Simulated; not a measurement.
# B2, HSE06: a self-consistent calculation at fixed positions

Program: an electronic-structure code (development build), plane waves with its own PAW datasets. The cell is a known structure type with other elements put in, at an estimated volume. It was generated, and needn't be a real material.

## Input

Lengths are in Å, energies in eV and positions fractional. Keys for the starting density, mixing and convergence are left out.

```yaml
crystal:
  lattice:
    - [0.0, 2.041184, 2.041184]
    - [2.041184, 0.0, 2.041184]
    - [2.041184, 2.041184, 0.0]
  atoms:
    - { symbol: B, position: [0.0, 0.0, 0.0] }
    - { symbol: B, position: [0.25, 0.25, 0.25] }
kpoints:
  mp_grid: { grid: [5, 5, 5], shift: [0, 0, 0] }
magnetization:
  spin_polarized: false
scf:
  occupations: { method: fermi_dirac }
hamiltonian:
  pseudopotentials: { kind: paw }
  xc: hse06
basis:
  ecutwfc: 420
```

## Result

The hybrid ran on the mesh above. Its free energy and density were then corrected to a 8×8×8 mesh, by adding the change that a PBE run showed between the two meshes.

- Free energy: -309.7089 eV per cell, -154.8545 eV per atom (its zero depends on the PAW datasets)
- Valence electrons: 6
- k-points at the start of the run: 10
- Spin: not polarised

Electrons near each atom are the smooth valence density's integral over a sphere (radii in Å: B 1.15). The spheres may overlap, only waves up to 11 Å⁻¹ are summed, and the values aren't ionic charges.

| Atom | Electrons |
|---|---|
| B 1 | 3.07 |
| B 2 | 3.07 |

Long-wave Fourier components of the smooth valence density, as its integral over the cell times exp(-iG·r), in electrons:

| h k l | d, Å | Re | Im |
|---|---|---|---|
| 0 0 1 | 2.357 | 0.81 | -0.81 |
| 0 1 0 | 2.357 | 0.81 | -0.81 |
| 1 0 0 | 2.357 | 0.81 | -0.81 |
| 1 1 1 | 2.357 | 0.81 | 0.81 |
| 1 2 1 | 1.443 | 0.05 | 0.00 |
| 2 1 1 | 1.443 | 0.05 | 0.00 |
| 0 1 -1 | 1.443 | 0.05 | 0.00 |
| 1 0 -1 | 1.443 | 0.05 | 0.00 |
| 1 1 2 | 1.443 | 0.05 | 0.00 |
| 1 -1 0 | 1.443 | 0.05 | 0.00 |
| 0 1 2 | 1.231 | -0.07 | -0.07 |
| 0 2 1 | 1.231 | -0.07 | -0.07 |
| 1 0 2 | 1.231 | -0.07 | -0.07 |
| 1 1 -1 | 1.231 | -0.07 | 0.07 |

This state isn't known to be the ground state.
